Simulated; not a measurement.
# IrTm, PBE: a self-consistent calculation at fixed positions

Program: an electronic-structure code (development build), plane waves with its own PAW datasets. The cell is a known structure type with other elements put in, at an estimated volume. It was generated, and needn't be a real material.

## Input

Lengths are in Å, energies in eV and positions fractional. Keys for the starting density, mixing and convergence are left out.

```yaml
crystal:
  lattice:
    - [3.33804237, 0.0, 0.0]
    - [0.0, 3.33804237, 0.0]
    - [0.0, 0.0, 3.33804237]
  atoms:
    - { symbol: Ir, position: [0.5, 0.5, 0.5] }
    - { symbol: Tm, position: [0.0, 0.0, 0.0] }
kpoints:
  mp_grid: { grid: [5, 5, 5], shift: [0.0, 0.0, 0.0] }
magnetization:
  spin_polarized: true
scf:
  occupations: { method: fermi_dirac }
hamiltonian:
  pseudopotentials: { kind: paw }
  xc: pbe
basis:
  ecutwfc: 420
```

## Result

- Free energy: -24848.0751 eV per cell, -12424.0376 eV per atom (its zero depends on the PAW datasets)
- Energy extrapolated to zero smearing: -24847.9681 eV per cell
- Valence electrons: 40
- k-points at the start of the run: 63 (the crystal's symmetry wasn't imposed)
- Spin: collinear
- Total spin moment of the cell: about 1.9 μB

Electrons near each atom are the smooth valence density's integral over a sphere (radii in Å: Ir 1.40, Tm 1.40). The spheres may overlap, only waves up to 11 Å⁻¹ are summed, and the values aren't ionic charges. The spin moments are the program's own, from other spheres that don't overlap.

| Atom | Electrons | Spin moment, μB |
|---|---|---|
| Ir 1 | 15.99 | 0.20 |
| Tm 2 | 21.10 | 1.67 |

Long-wave Fourier components of the smooth valence density, as its integral over the cell times exp(-iG·r), in electrons:

| h k l | d, Å | Re | Im |
|---|---|---|---|
| 0 0 1 | 3.338 | 5.65 | 0.00 |
| 0 1 0 | 3.338 | 5.65 | 0.00 |
| 1 0 0 | 3.338 | 5.65 | 0.00 |
| 0 1 1 | 2.360 | 20.7 | 0.00 |
| 0 1 -1 | 2.360 | 20.7 | 0.00 |
| 1 0 1 | 2.360 | 20.7 | 0.00 |
| 1 0 -1 | 2.360 | 20.7 | 0.00 |
| 1 1 0 | 2.360 | 20.7 | 0.00 |
| 1 -1 0 | 2.360 | 20.7 | 0.00 |
| 1 1 1 | 1.927 | 5.86 | 0.00 |
| 1 1 -1 | 1.927 | 5.86 | 0.00 |
| 1 -1 1 | 1.927 | 5.86 | 0.00 |
| 1 -1 -1 | 1.927 | 5.86 | 0.00 |
| 0 0 2 | 1.669 | 13.2 | 0.00 |

This state isn't known to be the ground state. An open f shell has many self-consistent states, and a run often ends in a higher one.
